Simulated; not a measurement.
# AuSiBCo3, ωPBEh: a self-consistent calculation at fixed positions

Program: an electronic-structure code (development build), plane waves with its own PAW datasets. The cell is a crystal's, with a point defect. It was generated, and needn't be a real material.

## Input

Lengths are in Å, energies in eV and positions fractional. Keys for the starting density, mixing and convergence are left out.

```yaml
crystal:
  lattice:
    - [4.996638, -0.081741, -0.005078]
    - [-2.569109, 4.34269, 0.015383]
    - [-0.003108, 0.009077, 3.048126]
  atoms:
    - { symbol: Au, position: [0.004321, 0.020288, 0.030406] }
    - { symbol: Si, position: [0.382171, 0.708166, 0.009432] }
    - { symbol: B, position: [0.676815, 0.311377, 0.992771] }
    - { symbol: Co, position: [0.55095, 0.054276, 0.491654] }
    - { symbol: Co, position: [0.482087, 0.490256, 0.538218] }
    - { symbol: Co, position: [0.006343, 0.48265, 0.514062] }
kpoints:
  mp_grid: { grid: [3, 3, 4], shift: [0, 0, 0] }
magnetization:
  spin_polarized: false
scf:
  occupations: { method: fermi_dirac }
hamiltonian:
  pseudopotentials: { kind: paw }
  xc: wpbeh
basis:
  ecutwfc: 420
```

## Result

The hybrid ran on the mesh above. Its free energy and density were then corrected to a 4×4×6 mesh, by adding the change that a PBE run showed between the two meshes.

- Free energy: -29304.3219 eV per cell, -4884.0537 eV per atom (its zero depends on the PAW datasets)
- Valence electrons: 77
- k-points at the start of the run: 19
- Spin: not polarised

Electrons near each atom are the smooth valence density's integral over a sphere (radii in Å: Au 1.40, Si 1.40, B 1.15, Co 1.39). The spheres may overlap, only waves up to 11 Å⁻¹ are summed, and the values aren't ionic charges.

| Atom | Electrons |
|---|---|
| Au 1 | 17.80 |
| Si 2 | 4.86 |
| B 3 | 3.19 |
| Co 4 | 17.99 |
| Co 5 | 17.47 |
| Co 6 | 17.57 |

Long-wave Fourier components of the smooth valence density, as its integral over the cell times exp(-iG·r), in electrons:

| h k l | d, Å | Re | Im |
|---|---|---|---|
| 1 -1 0 | 4.382 | -1.99 | 4.57 |
| 0 1 0 | 4.300 | -1.91 | -9.01 |
| 1 0 0 | 4.259 | -1.43 | 2.31 |
| 0 0 1 | 3.048 | -23.7 | 1.26 |
| 1 -2 0 | 2.522 | -0.10 | -4.99 |
| 1 -1 -1 | 2.508 | 20.3 | -1.77 |
| 2 -1 0 | 2.497 | -0.36 | -2.88 |
| 1 -1 1 | 2.497 | 20.1 | -0.83 |
| 0 1 1 | 2.494 | 20.4 | -2.03 |
| 1 0 1 | 2.480 | 19.5 | -4.58 |
| 0 1 -1 | 2.480 | 20.5 | 10.2 |
| 1 0 -1 | 2.477 | 18.6 | 1.30 |
| 1 1 0 | 2.452 | 1.70 | 6.45 |
| 2 -2 0 | 2.191 | 38.4 | 0.67 |

This state isn't known to be the ground state.
